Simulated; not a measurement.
# BP, r2SCAN: a self-consistent calculation at fixed positions

Program: an electronic-structure code (development build), plane waves with its own PAW datasets. The system is an isolated atom, molecule or cluster in a periodic box.

## Input

Lengths are in Å, energies in eV and positions fractional. Keys for the starting density, mixing and convergence are left out.

```yaml
crystal:
  lattice:
    - [9.010955, 0.0, 0.0]
    - [0.0, 9.010955, 0.0]
    - [0.0, 0.0, 9.010955]
  atoms:
    - { symbol: B, position: [0.5, 0.5, 0.391772076], spin: 1.0 }
    - { symbol: P, position: [0.5, 0.5, 0.608227924], spin: 1.0 }
kpoints:
  mp_grid: { grid: [1, 1, 1], shift: [0.0, 0.0, 0.0] }
magnetization:
  spin_polarized: true
scf:
  occupations: { method: gaussian, width: 0.0467 }
hamiltonian:
  pseudopotentials: { kind: paw }
  xc: r2scan
basis:
  ecutwfc: 500
```

## Result

- Free energy: -909.4640 eV per cell, -454.7320 eV per atom (its zero depends on the PAW datasets)
- Energy extrapolated to zero smearing: -909.4640 eV per cell
- Valence electrons: 8
- k-points at the start of the run: 1 (the crystal's symmetry wasn't imposed)
- Spin: collinear
- Total spin moment of the cell: about 2.0 μB

Electrons near each atom are the smooth valence density's integral over a sphere (radii in Å: B 1.15, P 1.39). The spheres may overlap, only waves up to 11 Å⁻¹ are summed, and the values aren't ionic charges. The spin moments are the program's own, from other spheres that don't overlap.

| Atom | Electrons | Spin moment, μB |
|---|---|---|
| B 1 | 2.18 | 0.46 |
| P 2 | 4.11 | 0.26 |

Long-wave Fourier components of the smooth valence density, as its integral over the cell times exp(-iG·r), in electrons:

| h k l | d, Å | Re | Im |
|---|---|---|---|
| 0 0 1 | 9.011 | -5.59 | 1.16 |
| 0 1 0 | 9.011 | -7.10 | 0.00 |
| 1 0 0 | 9.011 | -7.10 | 0.00 |
| 0 1 1 | 6.372 | 4.97 | -1.00 |
| 0 1 -1 | 6.372 | 4.97 | 1.00 |
| 1 0 1 | 6.372 | 4.97 | -1.00 |
| 1 0 -1 | 6.372 | 4.97 | 1.00 |
| 1 1 0 | 6.372 | 6.45 | 0.00 |
| 1 -1 0 | 6.372 | 6.19 | 0.00 |
| 1 1 1 | 5.202 | -4.53 | 0.88 |
| 1 1 -1 | 5.202 | -4.53 | -0.88 |
| 1 -1 1 | 5.202 | -4.32 | 0.83 |
| 1 -1 -1 | 5.202 | -4.32 | -0.83 |
| 0 0 2 | 4.505 | 1.25 | -1.20 |

This state isn't known to be the ground state.
